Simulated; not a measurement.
# Mn3ZnN, HSE06: a self-consistent calculation at fixed positions

Program: an electronic-structure code (development build), plane waves with its own PAW datasets. The cell matches entry 1009051 of the Crystallography Open Database, at 1.031 times its volume per atom.

## Input

Lengths are in Å, energies in eV and positions fractional. Keys for the starting density, mixing and convergence are left out.

```yaml
crystal:
  lattice:
    - [3.941473, 0.0, 0.0]
    - [0.0, 3.941473, 0.0]
    - [0.0, 0.0, 3.941473]
  atoms:
    - { symbol: Mn, position: [0.0, 0.5, 0.5] }
    - { symbol: Mn, position: [0.5, 0.0, 0.5] }
    - { symbol: Mn, position: [0.5, 0.5, 0.0] }
    - { symbol: Zn, position: [0.0, 0.0, 0.0] }
    - { symbol: "N", position: [0.5, 0.5, 0.5] }
kpoints:
  mp_grid: { grid: [3, 3, 3], shift: [0, 0, 0] }
magnetization:
  spin_polarized: false
scf:
  occupations: { method: methfessel_paxton, width: 0.0593 }
hamiltonian:
  pseudopotentials: { kind: paw }
  xc: hse06
basis:
  ecutwfc: 420
```

## Result

The hybrid ran on the mesh above. Its free energy and density were then corrected to a 5×5×5 mesh, by adding the change that a PBE run showed between the two meshes.

- Free energy: -15390.6189 eV per cell, -3078.1238 eV per atom (its zero depends on the PAW datasets)
- Valence electrons: 62
- k-points at the start of the run: 4
- Spin: not polarised

Electrons near each atom are the smooth valence density's integral over a sphere (radii in Å: Mn 1.40, Zn 1.40, N 1.02). The spheres may overlap, only waves up to 11 Å⁻¹ are summed, and the values aren't ionic charges.

| Atom | Electrons |
|---|---|
| Mn 1 | 14.81 |
| Mn 2 | 14.81 |
| Mn 3 | 14.81 |
| Zn 4 | 11.31 |
| N 5 | 5.09 |

Long-wave Fourier components of the smooth valence density, as its integral over the cell times exp(-iG·r), in electrons:

| h k l | d, Å | Re | Im |
|---|---|---|---|
| 0 0 1 | 3.942 | -6.19 | 0.00 |
| 0 1 0 | 3.942 | -6.19 | 0.00 |
| 1 0 0 | 3.942 | -6.19 | 0.00 |
| 0 1 1 | 2.787 | 1.26 | 0.00 |
| 0 1 -1 | 2.787 | 1.26 | 0.00 |
| 1 0 1 | 2.787 | 1.26 | 0.00 |
| 1 0 -1 | 2.787 | 1.26 | 0.00 |
| 1 1 0 | 2.787 | 1.26 | 0.00 |
| 1 -1 0 | 2.787 | 1.26 | 0.00 |
| 1 1 1 | 2.276 | 29.8 | 0.00 |
| 1 1 -1 | 2.276 | 29.8 | 0.00 |
| 1 -1 1 | 2.276 | 29.8 | 0.00 |
| 1 -1 -1 | 2.276 | 29.8 | 0.00 |
| 0 0 2 | 1.971 | 30.4 | 0.00 |

This state isn't known to be the ground state.
